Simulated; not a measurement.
# N12, a composed functional: a self-consistent calculation at fixed positions

Program: an electronic-structure code (development build), plane waves with its own PAW datasets. The cell is a known structure type with other elements put in, then strained and with its atoms displaced. It was generated, and needn't be a real material.

## Input

Lengths are in Å, energies in eV and positions fractional. Keys for the starting density, mixing and convergence are left out.

```yaml
crystal:
  lattice:
    - [3.441734, -0.012857, 0.012054]
    - [-0.022722, 6.009549, -0.00248]
    - [-1.704741, 0.004643, 4.33382]
  atoms:
    - { symbol: "N", position: [0.391977, 0.325492, 0.222417] }
    - { symbol: "N", position: [0.6314, 0.8562, 0.302542] }
    - { symbol: "N", position: [0.658552, 0.648733, 0.819042] }
    - { symbol: "N", position: [0.373687, 0.129886, 0.727143] }
    - { symbol: "N", position: [0.22618, 0.034687, 0.044269] }
    - { symbol: "N", position: [0.763035, 0.54331, 0.458825] }
    - { symbol: "N", position: [0.802551, 0.962644, 0.976095] }
    - { symbol: "N", position: [0.160808, 0.443255, 0.546145] }
    - { symbol: "N", position: [0.245143, 0.645298, 0.017469] }
    - { symbol: "N", position: [0.747676, 0.119103, 0.472226] }
    - { symbol: "N", position: [0.739548, 0.340245, 0.941739] }
    - { symbol: "N", position: [0.239373, 0.864343, 0.518718] }
kpoints:
  mp_grid: { grid: [6, 3, 4], shift: [0.5, 0.0, 0.0] }
magnetization:
  spin_polarized: false
scf:
  occupations: { method: fermi_dirac }
  lower_state_search: "off"
hamiltonian:
  pseudopotentials: { kind: paw }
  xc: { exchange: r2scan, correlation: pbesol }
basis:
  ecutwfc: 500
```

## Result

- Free energy: -4583.8057 eV per cell, -381.9838 eV per atom (its zero depends on the PAW datasets)
- Energy extrapolated to zero smearing: -4583.7099 eV per cell
- Valence electrons: 60
- k-points at the start of the run: 36
- Spin: not polarised

Electrons near each atom are the smooth valence density's integral over a sphere (radii in Å: N 1.02). The spheres may overlap, only waves up to 11 Å⁻¹ are summed, and the values aren't ionic charges.

| Atom | Electrons |
|---|---|
| N 1 | 4.39 |
| N 2 | 4.51 |
| N 3 | 4.38 |
| N 4 | 4.52 |
| N 5 | 4.90 |
| N 6 | 4.83 |
| N 7 | 4.87 |
| N 8 | 4.79 |
| N 9 | 4.36 |
| N 10 | 4.49 |
| N 11 | 4.37 |
| N 12 | 4.40 |

Long-wave Fourier components of the smooth valence density, as its integral over the cell times exp(-iG·r), in electrons:

| h k l | d, Å | Re | Im |
|---|---|---|---|
| 0 1 0 | 6.009 | 2.35 | -0.31 |
| 0 0 1 | 4.340 | 0.37 | 0.26 |
| 0 1 -1 | 3.520 | 1.82 | 1.30 |
| 0 1 1 | 3.517 | 2.61 | -0.91 |
| 1 0 0 | 3.207 | -5.26 | 1.08 |
| 1 0 -1 | 3.191 | -0.59 | -1.49 |
| 0 2 0 | 3.005 | 4.71 | -0.19 |
| 1 -1 0 | 2.838 | -0.07 | -1.48 |
| 1 -1 -1 | 2.826 | 0.22 | 0.30 |
| 1 1 0 | 2.821 | -1.53 | -0.15 |
| 1 1 -1 | 2.811 | 0.63 | 0.80 |
| 0 2 -1 | 2.471 | -7.33 | -2.06 |
| 0 2 1 | 2.470 | 4.69 | -1.08 |
| 1 0 1 | 2.223 | -0.74 | 0.52 |

This state isn't known to be the ground state.
